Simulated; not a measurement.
# Na4Se8Ga, a composed functional: a self-consistent calculation at fixed positions

Program: an electronic-structure code (development build), plane waves with its own PAW datasets. The cell is a known structure type with other elements put in, at an estimated volume. It was generated, and needn't be a real material.

## Input

Lengths are in Å, energies in eV and positions fractional. Keys for the starting density, mixing and convergence are left out.

```yaml
crystal:
  lattice:
    - [0.0, 5.409756, 5.409756]
    - [5.409756, 0.0, 5.409756]
    - [5.409756, 5.409756, 0.0]
  atoms:
    - { symbol: Na, position: [0.3969, 0.3969, 0.3969] }
    - { symbol: Na, position: [0.8093, 0.3969, 0.3969] }
    - { symbol: Na, position: [0.3969, 0.3969, 0.8093] }
    - { symbol: Na, position: [0.3969, 0.8093, 0.3969] }
    - { symbol: Se, position: [0.6357, 0.6357, 0.6357] }
    - { symbol: Se, position: [0.0929, 0.6357, 0.6357] }
    - { symbol: Se, position: [0.6357, 0.6357, 0.0929] }
    - { symbol: Se, position: [0.6357, 0.0929, 0.6357] }
    - { symbol: Se, position: [0.1344, 0.1344, 0.1344] }
    - { symbol: Se, position: [0.5968, 0.1344, 0.1344] }
    - { symbol: Se, position: [0.1344, 0.1344, 0.5968] }
    - { symbol: Se, position: [0.1344, 0.5968, 0.1344] }
    - { symbol: Ga, position: [0.0, 0.0, 0.0] }
kpoints:
  mp_grid: { grid: [3, 3, 3], shift: [0.0, 0.0, 0.0] }
magnetization:
  spin_polarized: false
scf:
  occupations: { method: fermi_dirac, width: 0.0588 }
  lower_state_search: "off"
hamiltonian:
  pseudopotentials: { kind: paw }
  xc: { exchange: { rpw86: 0.85, pbe: 0.15 }, correlation: pbe }
basis:
  ecutwfc: 420
```

## Result

- Free energy: -53765.0122 eV per cell, -4135.7702 eV per atom (its zero depends on the PAW datasets)
- Energy extrapolated to zero smearing: -53764.8983 eV per cell
- Valence electrons: 177
- k-points at the start of the run: 4
- Spin: not polarised

Electrons near each atom are the smooth valence density's integral over a sphere (radii in Å: Na 1.40, Se 1.40, Ga 1.40). The spheres may overlap, only waves up to 11 Å⁻¹ are summed, and the values aren't ionic charges.

| Atom | Electrons |
|---|---|
| Na 1 | 8.54 |
| Na 2 | 8.54 |
| Na 3 | 8.54 |
| Na 4 | 8.54 |
| Se 5 | 14.72 |
| Se 6 | 14.72 |
| Se 7 | 14.72 |
| Se 8 | 14.72 |
| Se 9 | 14.82 |
| Se 10 | 14.82 |
| Se 11 | 14.82 |
| Se 12 | 14.82 |
| Ga 13 | 11.95 |

Long-wave Fourier components of the smooth valence density, as its integral over the cell times exp(-iG·r), in electrons:

| h k l | d, Å | Re | Im |
|---|---|---|---|
| 0 0 1 | 6.247 | -4.44 | -6.59 |
| 0 1 0 | 6.247 | -4.44 | -6.59 |
| 1 0 0 | 6.247 | -4.44 | -6.59 |
| 1 1 1 | 6.247 | -4.44 | 6.59 |
| 0 1 1 | 5.410 | 5.82 | 0.00 |
| 1 0 1 | 5.410 | 5.82 | 0.00 |
| 1 1 0 | 5.410 | 5.82 | 0.00 |
| 0 1 -1 | 3.825 | 13.7 | 0.00 |
| 1 0 -1 | 3.825 | 13.7 | 0.00 |
| 1 1 2 | 3.825 | 13.7 | 0.00 |
| 1 2 1 | 3.825 | 13.7 | 0.00 |
| 1 -1 0 | 3.825 | 13.7 | 0.00 |
| 2 1 1 | 3.825 | 13.7 | 0.00 |
| 0 1 2 | 3.262 | 15.7 | -9.67 |

This state isn't known to be the ground state.
